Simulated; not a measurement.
# TiF6EuCl, PBE: a self-consistent calculation at fixed positions

Program: an electronic-structure code (development build), plane waves with its own PAW datasets. The cell is a crystal's, with a point defect. It was generated, and needn't be a real material.

## Input

Lengths are in Å, energies in eV and positions fractional. Keys for the starting density, mixing and convergence are left out.

```yaml
crystal:
  lattice:
    - [-0.05905, 4.655533, 4.551979]
    - [4.580747, -0.038989, 4.531919]
    - [4.597733, 4.652458, -0.055975]
  atoms:
    - { symbol: Ti, position: [0.477951, 0.502714, 0.506267] }
    - { symbol: F, position: [0.247793, 0.238376, 0.76009] }
    - { symbol: F, position: [0.748776, 0.754206, 0.267151] }
    - { symbol: F, position: [0.756988, 0.243401, 0.237773] }
    - { symbol: F, position: [0.224278, 0.758533, 0.77642] }
    - { symbol: F, position: [0.239342, 0.746205, 0.255033] }
    - { symbol: F, position: [0.752673, 0.252959, 0.752974] }
    - { symbol: Eu, position: [0.994644, 0.992456, 0.985778] }
    - { symbol: Cl, position: [0.691855, 0.797627, 0.689135] }
kpoints:
  mp_grid: { grid: [4, 4, 4], shift: [0.5, 0.0, 0.5] }
magnetization:
  spin_polarized: false
scf:
  occupations: { method: fermi_dirac }
  lower_state_search: "off"
hamiltonian:
  pseudopotentials: { kind: paw }
  xc: pbe
basis:
  ecutwfc: 420
```

## Result

- Free energy: -17195.7379 eV per cell, -1910.6375 eV per atom (its zero depends on the PAW datasets)
- Energy extrapolated to zero smearing: -17195.1502 eV per cell
- Valence electrons: 78
- k-points at the start of the run: 32
- Spin: not polarised

Electrons near each atom are the smooth valence density's integral over a sphere (radii in Å: Ti 1.40, F 0.96, Eu 1.40, Cl 1.28). The spheres may overlap, only waves up to 11 Å⁻¹ are summed, and the values aren't ionic charges.

| Atom | Electrons |
|---|---|
| Ti 1 | 9.99 |
| F 2 | 6.64 |
| F 3 | 6.64 |
| F 4 | 6.62 |
| F 5 | 6.69 |
| F 6 | 6.62 |
| F 7 | 6.64 |
| Eu 8 | 14.71 |
| Cl 9 | 5.97 |

Long-wave Fourier components of the smooth valence density, as its integral over the cell times exp(-iG·r), in electrons:

| h k l | d, Å | Re | Im |
|---|---|---|---|
| 1 0 0 | 5.367 | 3.95 | 4.64 |
| 0 0 1 | 5.362 | 3.01 | 6.79 |
| 0 1 0 | 5.335 | 6.58 | 6.20 |
| 1 1 1 | 5.275 | 8.80 | -3.71 |
| 1 0 1 | 4.673 | 30.2 | -1.92 |
| 0 1 1 | 4.618 | 29.0 | 0.35 |
| 1 1 0 | 4.569 | 28.7 | 2.33 |
| 1 -1 0 | 3.300 | 9.36 | 2.30 |
| 0 1 -1 | 3.280 | 9.27 | -3.85 |
| 1 0 -1 | 3.275 | 10.3 | -0.99 |
| 1 1 2 | 3.270 | 8.54 | 4.97 |
| 2 1 1 | 3.254 | 8.45 | 7.44 |
| 1 2 1 | 3.221 | 9.73 | 3.62 |
| 1 -1 1 | 2.818 | 0.03 | 1.42 |

This state isn't known to be the ground state.
